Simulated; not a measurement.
# Rb2O4Br2Sb2, PBE: a self-consistent calculation at fixed positions

Program: an electronic-structure code (development build), plane waves with its own PAW datasets. The cell is a known structure type with other elements put in, at an estimated volume. It was generated, and needn't be a real material.

## Input

Lengths are in Å, energies in eV and positions fractional. Keys for the starting density, mixing and convergence are left out.

```yaml
crystal:
  lattice:
    - [5.997748, 0.0, 0.0]
    - [2.998874, -6.559172, 0.0]
    - [0.0, 0.0, -5.654229]
  atoms:
    - { symbol: Rb, position: [0.8711, 0.2578, 0.75] }
    - { symbol: Rb, position: [0.1289, 0.7422, 0.25] }
    - { symbol: O, position: [0.2839, 0.0, 0.0] }
    - { symbol: O, position: [0.7161, 0.0, 0.5] }
    - { symbol: O, position: [0.7161, 0.0, 0.0] }
    - { symbol: O, position: [0.2839, 0.0, 0.5] }
    - { symbol: Br, position: [0.2468, 0.5064, 0.75] }
    - { symbol: Br, position: [0.7532, 0.4936, 0.25] }
    - { symbol: Sb, position: [0.5694, 0.8612, 0.75] }
    - { symbol: Sb, position: [0.4306, 0.1388, 0.25] }
kpoints:
  mp_grid: { grid: [4, 3, 3], shift: [0.5, 0.5, 0.5] }
magnetization:
  spin_polarized: false
scf:
  occupations: { method: fermi_dirac, width: 0.0105 }
  lower_state_search: "off"
hamiltonian:
  pseudopotentials: { kind: paw }
  xc: pbe
basis:
  ecutwfc: 420
```

## Result

- Free energy: -27341.3348 eV per cell, -2734.1335 eV per atom (its zero depends on the PAW datasets)
- Energy extrapolated to zero smearing: -27341.3324 eV per cell
- Valence electrons: 86
- k-points at the start of the run: 12
- Spin: not polarised

Electrons near each atom are the smooth valence density's integral over a sphere (radii in Å: Rb 1.40, O 0.95, Br 1.40, Sb 1.40). The spheres may overlap, only waves up to 11 Å⁻¹ are summed, and the values aren't ionic charges.

| Atom | Electrons |
|---|---|
| Rb 1 | 7.52 |
| Rb 2 | 7.52 |
| O 3 | 5.59 |
| O 4 | 5.59 |
| O 5 | 5.59 |
| O 6 | 5.59 |
| Br 7 | 6.03 |
| Br 8 | 6.03 |
| Sb 9 | 13.04 |
| Sb 10 | 13.04 |

Long-wave Fourier components of the smooth valence density, as its integral over the cell times exp(-iG·r), in electrons:

| h k l | d, Å | Re | Im |
|---|---|---|---|
| 0 1 0 | 6.559 | 27.0 | 0.00 |
| 1 0 0 | 5.455 | -17.0 | 0.00 |
| 1 1 0 | 5.455 | -17.0 | 0.00 |
| 0 1 1 | 4.283 | -5.17 | 0.00 |
| 0 1 -1 | 4.283 | 5.17 | 0.00 |
| 1 0 1 | 3.926 | -8.39 | 0.00 |
| 1 0 -1 | 3.926 | 8.39 | 0.00 |
| 1 1 1 | 3.926 | 8.39 | 0.00 |
| 1 1 -1 | 3.926 | -8.39 | 0.00 |
| 1 2 0 | 3.533 | -17.3 | 0.00 |
| 1 -1 0 | 3.533 | -17.3 | 0.00 |
| 0 2 0 | 3.280 | 13.1 | 0.00 |
| 2 1 0 | 2.999 | 15.3 | 0.00 |
| 1 2 1 | 2.996 | 28.1 | 0.00 |

This state isn't known to be the ground state.
